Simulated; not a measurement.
# InSmAg2, r2SCAN +U with spin-orbit coupling: a self-consistent calculation at fixed positions

Program: an electronic-structure code (development build), plane waves with its own PAW datasets. The cell is strained, with displaced atoms. It was generated, and needn't be a real material.

## Input

Lengths are in Å, energies in eV and positions fractional. Keys for the starting density, mixing and convergence are left out.

```yaml
crystal:
  lattice:
    - [-0.057711, 3.432197, 3.49514]
    - [3.4485, -0.046289, 3.483718]
    - [3.458749, 3.431023, -0.056537]
  atoms:
    - { symbol: In, position: [0.032249, 0.925381, 0.047468] }
    - { symbol: Sm, position: [0.486479, 0.472955, 0.5036] }
    - { symbol: Ag, position: [0.336946, 0.230127, 0.207882] }
    - { symbol: Ag, position: [0.760924, 0.736227, 0.736385] }
kpoints:
  mp_grid: { grid: [5, 5, 5], shift: [0.5, 0.5, 0.0] }
magnetization:
  noncollinear: true
  spin_orbit: true
scf:
  occupations: { method: fermi_dirac }
hamiltonian:
  pseudopotentials: { kind: paw_fr }
  xc: r2scan
  hubbard:
    projectors: all-electron-ortho-atomic
    sites: [{ species: Ag, l: d, u: 7.92, j: 0.55 }]
basis:
  ecutwfc: 500
```

## Result

- Free energy: -29030.2858 eV per cell, -7257.5715 eV per atom (its zero depends on the PAW datasets)
- Energy extrapolated to zero smearing: -29030.1855 eV per cell
- Valence electrons: 67
- k-points at the start of the run: 63
- Spin: spinor wavefunctions, with every site's spin moment under 0.01 μB

Electrons near each atom are the smooth valence density's integral over a sphere (radii in Å: In 1.40, Sm 1.40, Ag 1.40). The spheres may overlap, only waves up to 11 Å⁻¹ are summed, and the values aren't ionic charges.

| Atom | Electrons |
|---|---|
| In 1 | 11.55 |
| Sm 2 | 13.76 |
| Ag 3 | 18.29 |
| Ag 4 | 18.25 |

Eigenvalues of the Hubbard occupation matrices (spin and orbital together):

- Ag 3 4d: 0.98 0.98 0.98 0.98 0.98 0.98 0.99 0.99 0.99 0.99
- Ag 4 4d: 0.98 0.98 0.98 0.98 0.98 0.98 0.99 0.99 0.99 0.99

Long-wave Fourier components of the smooth valence density, as its integral over the cell times exp(-iG·r), in electrons:

| h k l | d, Å | Re | Im |
|---|---|---|---|
| 1 0 0 | 4.051 | -8.49 | -0.69 |
| 0 0 1 | 4.048 | 0.69 | -2.05 |
| 0 1 0 | 4.034 | -1.83 | 2.47 |
| 1 1 1 | 3.962 | 2.65 | -2.91 |
| 1 1 0 | 3.517 | -8.96 | 10.3 |
| 0 1 1 | 3.482 | -8.54 | -4.81 |
| 1 0 1 | 3.454 | -10.1 | 0.17 |
| 1 0 -1 | 2.499 | 31.5 | -8.20 |
| 0 1 -1 | 2.481 | 32.8 | 4.14 |
| 1 -1 0 | 2.469 | 30.8 | -12.8 |
| 1 2 1 | 2.450 | 33.0 | 6.96 |
| 2 1 1 | 2.448 | 31.3 | -5.78 |
| 1 1 2 | 2.435 | 33.4 | 2.59 |
| 1 1 -1 | 2.132 | -6.34 | 3.23 |

A later search on this cell and these settings reached a lower state, so the state above isn't the ground state. An open f shell has many self-consistent states, and a run often ends in a higher one.
